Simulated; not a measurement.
# S8P2Cu6, PBE: a self-consistent calculation at fixed positions

Program: an electronic-structure code (development build), plane waves with its own PAW datasets. The cell is a known structure type with other elements put in, then strained and with its atoms displaced. It was generated, and needn't be a real material.

## Input

Lengths are in Å, energies in eV and positions fractional. Keys for the starting density, mixing and convergence are left out.

```yaml
crystal:
  lattice:
    - [-0.009305, 5.361882, 5.363942]
    - [5.361702, -0.00615, 5.360788]
    - [5.341489, 5.338514, 0.014063]
  atoms:
    - { symbol: S, position: [0.176126, 0.069231, 0.130148] }
    - { symbol: S, position: [0.336541, 0.90811, 0.86877] }
    - { symbol: S, position: [0.108808, 0.120092, 0.656526] }
    - { symbol: S, position: [0.815152, 0.384627, 0.915879] }
    - { symbol: S, position: [0.541814, 0.216781, 0.110676] }
    - { symbol: S, position: [0.83875, 0.88699, 0.89666] }
    - { symbol: S, position: [0.126787, 0.637608, 0.141721] }
    - { symbol: S, position: [0.834614, 0.909867, 0.378778] }
    - { symbol: P, position: [0.234677, 0.218454, 0.283632] }
    - { symbol: P, position: [0.778924, 0.717269, 0.74409] }
    - { symbol: Cu, position: [0.479507, 0.993862, 0.010495] }
    - { symbol: Cu, position: [0.504111, 0.981971, 0.489315] }
    - { symbol: Cu, position: [0.967911, 0.514667, 0.497612] }
    - { symbol: Cu, position: [0.998163, 0.529373, 0.99358] }
    - { symbol: Cu, position: [0.482953, 0.536808, 0.036834] }
    - { symbol: Cu, position: [0.954495, 0.022858, 0.532734] }
kpoints:
  mp_grid: { grid: [3, 3, 3], shift: [0.5, 0.5, 0.5] }
magnetization:
  spin_polarized: false
scf:
  occupations: { method: fermi_dirac }
  lower_state_search: "off"
hamiltonian:
  pseudopotentials: { kind: paw }
  xc: pbe
basis:
  ecutwfc: 420
```

## Result

- Free energy: -48470.1245 eV per cell, -3029.3828 eV per atom (its zero depends on the PAW datasets)
- Energy extrapolated to zero smearing: -48470.0530 eV per cell
- Valence electrons: 172
- k-points at the start of the run: 14
- Spin: not polarised

Electrons near each atom are the smooth valence density's integral over a sphere (radii in Å: S 1.32, P 1.39, Cu 1.40). The spheres may overlap, only waves up to 11 Å⁻¹ are summed, and the values aren't ionic charges.

| Atom | Electrons |
|---|---|
| S 1 | 5.85 |
| S 2 | 5.50 |
| S 3 | 5.44 |
| S 4 | 5.65 |
| S 5 | 5.85 |
| S 6 | 5.51 |
| S 7 | 5.46 |
| S 8 | 5.54 |
| P 9 | 5.04 |
| P 10 | 4.83 |
| Cu 11 | 19.31 |
| Cu 12 | 18.84 |
| Cu 13 | 18.63 |
| Cu 14 | 18.51 |
| Cu 15 | 19.32 |
| Cu 16 | 18.68 |

Long-wave Fourier components of the smooth valence density, as the integral over the cell of the density times exp(-iG·r), in electrons:

| h k l | d, Å | Re | Im |
|---|---|---|---|
| 1 0 0 | 6.197 | 9.51 | 3.96 |
| 0 1 0 | 6.192 | 14.8 | 7.88 |
| 1 1 1 | 6.183 | 13.8 | 0.05 |
| 0 0 1 | 6.161 | 14.4 | -3.11 |
| 0 1 1 | 5.356 | -38.2 | 11.3 |
| 1 1 0 | 5.355 | -39.0 | -3.75 |
| 1 0 1 | 5.353 | -44.0 | -1.88 |
| 1 -1 0 | 3.797 | -26.6 | -1.94 |
| 2 1 1 | 3.792 | -26.3 | 8.33 |
| 1 2 1 | 3.791 | -25.4 | 6.72 |
| 1 0 -1 | 3.783 | -23.8 | -22.0 |
| 0 1 -1 | 3.780 | -27.6 | 0.82 |
| 1 1 2 | 3.776 | -29.5 | -17.2 |
| 2 0 1 | 3.236 | -6.27 | -8.64 |

This state isn't known to be the ground state.
